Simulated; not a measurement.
# AuTe5Ru, a composed functional: a self-consistent calculation at fixed positions

Program: an electronic-structure code (development build), plane waves with its own PAW datasets. The cell is a known structure type with other elements put in, then strained and with its atoms displaced. It was generated, and needn't be a real material.

## Input

Lengths are in Å, energies in eV and positions fractional. Keys for the starting density, mixing and convergence are left out.

```yaml
crystal:
  lattice:
    - [7.476474, -0.002341, 0.003839]
    - [0.041314, 6.71906, -0.002983]
    - [-0.760421, -1.50962, 4.714415]
  atoms:
    - { symbol: Au, position: [0.0051, 0.024225, 0.99628] }
    - { symbol: Te, position: [0.146877, 0.258701, 0.83806] }
    - { symbol: Te, position: [0.855621, 0.732465, 0.212713] }
    - { symbol: Te, position: [0.524916, 0.509419, 0.552438] }
    - { symbol: Te, position: [0.673207, 0.150907, 0.884811] }
    - { symbol: Te, position: [0.313457, 0.888864, 0.122481] }
    - { symbol: Ru, position: [0.489169, 0.516718, 0.01917] }
kpoints:
  mp_grid: { grid: [2, 2, 2], shift: [0, 0, 0] }
magnetization:
  spin_polarized: false
scf:
  occupations: { method: gaussian, width: 0.0113 }
hamiltonian:
  pseudopotentials: { kind: paw }
  xc:
    exchange: pbe
    correlation: pbe
    exx: { coeff: 0.166, omega: 0.23 }
basis:
  ecutwfc: 420
```

## Result

The hybrid ran on the mesh above. Its free energy and density were then corrected to a 3×3×4 mesh, by adding the change that a PBE run showed between the two meshes.

- Free energy: -53941.6147 eV per cell, -7705.9450 eV per atom (its zero depends on the PAW datasets)
- Valence electrons: 115
- k-points at the start of the run: 8
- Spin: not polarised

Electrons near each atom are the smooth valence density's integral over a sphere (radii in Å: Au 1.40, Te 1.40, Ru 1.40). The spheres may overlap, only waves up to 11 Å⁻¹ are summed, and the values aren't ionic charges.

| Atom | Electrons |
|---|---|
| Au 1 | 18.17 |
| Te 2 | 14.17 |
| Te 3 | 13.91 |
| Te 4 | 14.12 |
| Te 5 | 13.96 |
| Te 6 | 14.01 |
| Ru 7 | 15.13 |

Long-wave Fourier components of the smooth valence density, as its integral over the cell times exp(-iG·r), in electrons:

| h k l | d, Å | Re | Im |
|---|---|---|---|
| 1 0 0 | 7.384 | -6.07 | 0.07 |
| 0 1 0 | 6.398 | 5.22 | -2.65 |
| 1 -1 0 | 4.940 | 35.9 | -1.83 |
| 1 1 0 | 4.737 | 28.3 | -7.12 |
| 0 0 1 | 4.714 | 44.0 | 0.86 |
| 0 1 -1 | 4.510 | -8.90 | -3.86 |
| 1 0 -1 | 4.290 | 9.76 | -2.39 |
| 1 1 -1 | 4.072 | 16.6 | -8.00 |
| 1 0 1 | 3.718 | 12.5 | -8.60 |
| 2 0 0 | 3.692 | 15.8 | -3.77 |
| 1 -1 1 | 3.658 | -11.8 | 5.67 |
| 0 1 1 | 3.339 | 49.4 | -8.48 |
| 2 -1 0 | 3.258 | 15.1 | 0.84 |
| 1 -1 -1 | 3.207 | 20.5 | 2.15 |

This state isn't known to be the ground state.
